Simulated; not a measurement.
# Cs2Gd2Cu2Se6, a composed functional: a self-consistent calculation at fixed positions

Program: an electronic-structure code (development build), plane waves with its own PAW datasets. The cell is a known structure type with other elements put in, at an estimated volume. It was generated, and needn't be a real material.

## Input

Lengths are in Å, energies in eV and positions fractional. Keys for the starting density, mixing and convergence are left out.

```yaml
crystal:
  lattice:
    - [4.197913, 0.0, 0.0]
    - [2.098956, -7.810565, 0.0]
    - [0.0, 0.0, -11.039157]
  atoms:
    - { symbol: Cs, position: [0.73992, 0.52016, 0.75] }
    - { symbol: Cs, position: [0.26008, 0.47984, 0.25] }
    - { symbol: Gd, position: [0.0, 0.0, 0.0] }
    - { symbol: Gd, position: [0.0, 0.0, 0.5] }
    - { symbol: Cu, position: [0.45994, 0.08012, 0.75] }
    - { symbol: Cu, position: [0.54006, 0.91988, 0.25] }
    - { symbol: Se, position: [0.38003, 0.23994, 0.94435] }
    - { symbol: Se, position: [0.61997, 0.76006, 0.44435] }
    - { symbol: Se, position: [0.61997, 0.76006, 0.05565] }
    - { symbol: Se, position: [0.38003, 0.23994, 0.55565] }
    - { symbol: Se, position: [0.0541, 0.8918, 0.75] }
    - { symbol: Se, position: [0.9459, 0.1082, 0.25] }
kpoints:
  mp_grid: { grid: [5, 3, 2], shift: [0.0, 0.5, 0.5] }
magnetization:
  spin_polarized: false
scf:
  occupations: { method: fermi_dirac }
  lower_state_search: "off"
hamiltonian:
  pseudopotentials: { kind: paw }
  xc:
    exchange: { pbe: { weight: 1.0, kappa: 0.72, mu: 0.1713 } }
    correlation: { pbe: { weight: 1.0, beta: 0.0689 } }
basis:
  ecutwfc: 420
```

## Result

- Free energy: -75648.2581 eV per cell, -6304.0215 eV per atom (its zero depends on the PAW datasets)
- Energy extrapolated to zero smearing: -75647.4450 eV per cell
- Valence electrons: 188
- k-points at the start of the run: 8
- Spin: not polarised

Electrons near each atom are the smooth valence density's integral over a sphere (radii in Å: Cs 1.40, Gd 1.40, Cu 1.40, Se 1.40). The spheres may overlap, only waves up to 11 Å⁻¹ are summed, and the values aren't ionic charges.

| Atom | Electrons |
|---|---|
| Cs 1 | 6.69 |
| Cs 2 | 6.69 |
| Gd 3 | 15.77 |
| Gd 4 | 15.77 |
| Cu 5 | 18.44 |
| Cu 6 | 18.44 |
| Se 7 | 15.01 |
| Se 8 | 15.01 |
| Se 9 | 15.01 |
| Se 10 | 15.01 |
| Se 11 | 15.03 |
| Se 12 | 15.03 |

Long-wave Fourier components of the smooth valence density, as its integral over the cell times exp(-iG·r), in electrons:

| h k l | d, Å | Re | Im |
|---|---|---|---|
| 0 1 0 | 7.811 | 76.7 | 0.00 |
| 0 1 1 | 6.376 | 17.1 | 0.00 |
| 0 1 -1 | 6.376 | -17.1 | 0.00 |
| 0 0 2 | 5.520 | -2.39 | 0.00 |
| 0 1 2 | 4.508 | -9.54 | 0.00 |
| 0 1 -2 | 4.508 | -9.54 | 0.00 |
| 1 0 0 | 4.054 | -19.4 | 0.00 |
| 1 1 0 | 4.054 | -19.4 | 0.00 |
| 0 2 0 | 3.905 | 6.36 | 0.00 |
| 1 0 1 | 3.806 | 19.1 | 0.00 |
| 1 0 -1 | 3.806 | -19.1 | 0.00 |
| 1 1 1 | 3.806 | -19.1 | 0.00 |
| 1 1 -1 | 3.806 | 19.1 | 0.00 |
| 0 2 1 | 3.682 | 6.80 | 0.00 |

This state isn't known to be the ground state.
